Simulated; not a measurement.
# Er, ωPBEh: a self-consistent calculation at fixed positions

Program: an electronic-structure code (development build), plane waves with its own PAW datasets. The cell is a known structure type with other elements put in, then strained and with its atoms displaced. It was generated, and needn't be a real material.

## Input

Lengths are in Å, energies in eV and positions fractional. Keys for the starting density, mixing and convergence are left out.

```yaml
crystal:
  lattice:
    - [-1.755379, 1.76844, 1.731212]
    - [1.770847, -1.787231, 1.76547]
    - [1.725843, 1.757694, -1.750003]
  atoms:
    - { symbol: Er, position: [0.981226, 0.968298, 0.018134] }
kpoints:
  mp_grid: { grid: [4, 4, 4], shift: [0, 0, 0] }
magnetization:
  spin_polarized: false
scf:
  occupations: { method: fermi_dirac }
hamiltonian:
  pseudopotentials: { kind: paw }
  xc: wpbeh
basis:
  ecutwfc: 420
```

## Result

The hybrid ran on the mesh above. Its free energy and density were then corrected to a 7×7×7 mesh, by adding the change that a PBE run showed between the two meshes.

- Free energy: -12074.8952 eV per cell, -12074.8952 eV per atom (its zero depends on the PAW datasets)
- Valence electrons: 22
- k-points at the start of the run: 36
- Spin: not polarised

Electrons near each atom are the smooth valence density's integral over a sphere (radii in Å: Er 1.40). The spheres may overlap, only waves up to 11 Å⁻¹ are summed, and the values aren't ionic charges.

| Atom | Electrons |
|---|---|
| Er 1 | 20.40 |

Long-wave Fourier components of the smooth valence density, as its integral over the cell times exp(-iG·r), in electrons:

| h k l | d, Å | Re | Im |
|---|---|---|---|
| 1 -1 0 | 2.504 | 12.7 | -1.04 |
| 0 1 -1 | 2.496 | 12.1 | 3.93 |
| 0 1 0 | 2.483 | 12.5 | 2.51 |
| 1 0 0 | 2.470 | 12.5 | 1.49 |
| 0 0 1 | 2.462 | 12.5 | -1.43 |
| 1 0 -1 | 2.462 | 12.3 | 2.90 |
| 1 -1 1 | 1.763 | 8.62 | -1.70 |
| 1 1 -1 | 1.748 | 7.89 | 3.63 |
| 1 -1 -1 | 1.748 | 8.68 | 0.28 |
| 1 -2 1 | 1.451 | 5.77 | -2.40 |
| 1 -2 0 | 1.444 | 5.95 | -1.71 |
| 0 2 -1 | 1.443 | 5.39 | 3.03 |
| 2 -1 0 | 1.436 | 6.19 | 0.23 |
| 2 -1 -1 | 1.431 | 6.08 | 0.92 |

A later search on this cell and these settings reached a lower state, so the state above isn't the ground state.
